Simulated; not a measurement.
# Ga4La4, BLYP: a self-consistent calculation at fixed positions

Program: an electronic-structure code (development build), plane waves with its own PAW datasets. The cell is a known structure type with other elements put in, at an estimated volume. It was generated, and needn't be a real material.

## Input

Lengths are in Å, energies in eV and positions fractional. Keys for the starting density, mixing and convergence are left out.

```yaml
crystal:
  lattice:
    - [4.583361, 0.0, 0.0]
    - [2.29168, -6.919779, 0.0]
    - [0.0, 0.0, -6.781042]
  atoms:
    - { symbol: Ga, position: [0.40206, 0.19588, 0.44428] }
    - { symbol: Ga, position: [0.59794, 0.80412, 0.94428] }
    - { symbol: Ga, position: [0.59794, 0.80412, 0.55572] }
    - { symbol: Ga, position: [0.40206, 0.19588, 0.05572] }
    - { symbol: La, position: [0.04827, 0.90346, 0.25] }
    - { symbol: La, position: [0.95173, 0.09654, 0.75] }
    - { symbol: La, position: [0.22565, 0.5487, 0.75] }
    - { symbol: La, position: [0.77435, 0.4513, 0.25] }
kpoints:
  mp_grid: { grid: [4, 3, 3], shift: [0.5, 0.0, 0.0] }
magnetization:
  spin_polarized: false
scf:
  occupations: { method: cold, width: 0.0112 }
  lower_state_search: "off"
hamiltonian:
  pseudopotentials: { kind: paw }
  xc: blyp
basis:
  ecutwfc: 420
```

## Result

- Free energy: -40251.5473 eV per cell, -5031.4434 eV per atom (its zero depends on the PAW datasets)
- Energy extrapolated to zero smearing: -40251.5471 eV per cell
- Valence electrons: 96
- k-points at the start of the run: 12
- Spin: not polarised

Electrons near each atom are the smooth valence density's integral over a sphere (radii in Å: Ga 1.40, La 1.40). The spheres may overlap, only waves up to 11 Å⁻¹ are summed, and the values aren't ionic charges.

| Atom | Electrons |
|---|---|
| Ga 1 | 12.16 |
| Ga 2 | 12.16 |
| Ga 3 | 12.16 |
| Ga 4 | 12.16 |
| La 5 | 8.27 |
| La 6 | 8.27 |
| La 7 | 8.26 |
| La 8 | 8.26 |

Long-wave Fourier components of the smooth valence density, as its integral over the cell times exp(-iG·r), in electrons:

| h k l | d, Å | Re | Im |
|---|---|---|---|
| 0 1 0 | 6.920 | 13.8 | 0.00 |
| 0 1 1 | 4.843 | -10.7 | 0.00 |
| 0 1 -1 | 4.843 | 10.7 | 0.00 |
| 1 0 0 | 4.351 | -20.9 | 0.00 |
| 1 1 0 | 4.351 | -20.9 | 0.00 |
| 1 0 1 | 3.662 | -0.52 | 0.00 |
| 1 0 -1 | 3.662 | 0.52 | 0.00 |
| 1 1 1 | 3.662 | 0.52 | 0.00 |
| 1 1 -1 | 3.662 | -0.52 | 0.00 |
| 0 2 0 | 3.460 | -19.3 | 0.00 |
| 0 0 2 | 3.390 | 10.7 | 0.00 |
| 1 -1 0 | 3.251 | 12.1 | 0.00 |
| 1 2 0 | 3.251 | 12.1 | 0.00 |
| 0 2 1 | 3.082 | 4.78 | 0.00 |

This state isn't known to be the ground state.
